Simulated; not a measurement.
# Hf2Si2Te, HSE06: a self-consistent calculation at fixed positions

Program: an electronic-structure code (development build), plane waves with its own PAW datasets. The cell is a crystal's, with a point defect. It was generated, and needn't be a real material.

## Input

Lengths are in Å, energies in eV and positions fractional. Keys for the starting density, mixing and convergence are left out.

```yaml
crystal:
  lattice:
    - [3.569093, -0.073924, -0.067604]
    - [-0.073924, 3.648749, -0.002381]
    - [-0.179234, -0.006312, 9.876565]
  atoms:
    - { symbol: Hf, position: [0.991595, 0.480956, 0.222317] }
    - { symbol: Hf, position: [0.474176, 0.017769, 0.782762] }
    - { symbol: Si, position: [0.996369, 0.969951, 0.983945] }
    - { symbol: Si, position: [0.463286, 0.495173, 0.005094] }
    - { symbol: Te, position: [0.459942, 0.002324, 0.348821] }
kpoints:
  mp_grid: { grid: [4, 4, 1], shift: [0, 0, 0] }
magnetization:
  spin_polarized: false
scf:
  occupations: { method: gaussian, width: 0.0685 }
hamiltonian:
  pseudopotentials: { kind: paw }
  xc: hse06
basis:
  ecutwfc: 420
```

## Result

The hybrid ran on the mesh above. Its free energy and density were then corrected to a 5×5×2 mesh, by adding the change that a PBE run showed between the two meshes.

- Free energy: -39700.8691 eV per cell, -7940.1738 eV per atom (its zero depends on the PAW datasets)
- Valence electrons: 76
- k-points at the start of the run: 10
- Spin: not polarised

Electrons near each atom are the smooth valence density's integral over a sphere (radii in Å: Hf 1.40, Si 1.40, Te 1.40). The spheres may overlap, only waves up to 11 Å⁻¹ are summed, and the values aren't ionic charges.

| Atom | Electrons |
|---|---|
| Hf 1 | 24.01 |
| Hf 2 | 23.73 |
| Si 3 | 3.57 |
| Si 4 | 3.54 |
| Te 5 | 14.36 |

Long-wave Fourier components of the smooth valence density, as its integral over the cell times exp(-iG·r), in electrons:

| h k l | d, Å | Re | Im |
|---|---|---|---|
| 0 0 1 | 9.871 | 7.76 | -12.2 |
| 0 0 2 | 4.936 | -39.7 | 13.9 |
| 0 1 0 | 3.646 | 10.7 | -4.36 |
| 1 0 0 | 3.565 | -9.98 | -5.10 |
| 0 1 -1 | 3.423 | -5.13 | -28.6 |
| 0 1 1 | 3.418 | -5.82 | 27.6 |
| 1 0 -1 | 3.394 | 3.58 | 28.5 |
| 1 0 1 | 3.314 | 6.89 | -26.7 |
| 0 0 3 | 3.291 | -7.85 | -1.58 |
| 1 0 -2 | 2.942 | -1.46 | 23.2 |
| 0 1 -2 | 2.936 | -2.68 | -18.0 |
| 0 1 2 | 2.929 | -2.30 | 25.7 |
| 1 0 2 | 2.840 | 5.66 | -18.3 |
| 1 -1 0 | 2.603 | -37.2 | -5.29 |

This state isn't known to be the ground state.
